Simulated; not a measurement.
# Th2Ga4, PBE: a self-consistent calculation at fixed positions

Program: an electronic-structure code (development build), plane waves with its own PAW datasets. The cell is strained, with displaced atoms. It was generated, and needn't be a real material.

## Input

Lengths are in Å, energies in eV and positions fractional. Keys for the starting density, mixing and convergence are left out.

```yaml
crystal:
  lattice:
    - [0.032666, 4.16728, 0.025263]
    - [4.198434, 0.032666, 0.003702]
    - [2.109142, 2.056249, -7.210117]
  atoms:
    - { symbol: Th, position: [0.979006, 0.993009, 0.010322] }
    - { symbol: Th, position: [0.780196, 0.255882, 0.469995] }
    - { symbol: Ga, position: [0.396629, 0.438223, 0.172413] }
    - { symbol: Ga, position: [0.156789, 0.640995, 0.656356] }
    - { symbol: Ga, position: [0.346672, 0.842334, 0.327079] }
    - { symbol: Ga, position: [0.597138, 0.608911, 0.806348] }
kpoints:
  mp_grid: { grid: [5, 5, 3], shift: [0.0, 0.0, 0.0] }
magnetization:
  spin_polarized: false
scf:
  occupations: { method: fermi_dirac }
  lower_state_search: "off"
hamiltonian:
  pseudopotentials: { kind: paw }
  xc: pbe
basis:
  ecutwfc: 420
```

## Result

- Free energy: -41602.5248 eV per cell, -6933.7541 eV per atom (its zero depends on the PAW datasets)
- Energy extrapolated to zero smearing: -41602.4972 eV per cell
- Valence electrons: 76
- k-points at the start of the run: 38
- Spin: not polarised

Electrons near each atom are the smooth valence density's integral over a sphere (radii in Å: Th 1.40, Ga 1.40). The spheres may overlap, only waves up to 11 Å⁻¹ are summed, and the values aren't ionic charges.

| Atom | Electrons |
|---|---|
| Th 1 | 8.53 |
| Th 2 | 8.60 |
| Ga 3 | 12.49 |
| Ga 4 | 12.43 |
| Ga 5 | 12.57 |
| Ga 6 | 12.35 |

Long-wave Fourier components of the smooth valence density, as its integral over the cell times exp(-iG·r), in electrons:

| h k l | d, Å | Re | Im |
|---|---|---|---|
| 0 0 1 | 7.224 | -2.34 | -2.44 |
| 0 1 0 | 4.033 | -12.8 | 13.6 |
| 0 1 1 | 4.030 | -9.81 | -11.8 |
| 1 0 0 | 4.016 | -9.82 | -10.8 |
| 1 0 1 | 3.991 | -12.7 | 11.6 |
| 0 0 2 | 3.612 | -12.7 | -1.52 |
| 1 0 -1 | 3.170 | 6.30 | -4.29 |
| 0 1 -1 | 3.167 | 7.13 | 5.83 |
| 0 1 2 | 3.162 | 8.70 | -1.79 |
| 1 0 2 | 3.132 | 5.26 | 2.40 |
| 1 1 1 | 2.981 | 0.34 | -2.24 |
| 1 -1 0 | 2.934 | -0.28 | 5.00 |
| 1 1 0 | 2.765 | 18.6 | -0.79 |
| 1 1 2 | 2.746 | 24.8 | 2.31 |

This state isn't known to be the ground state.
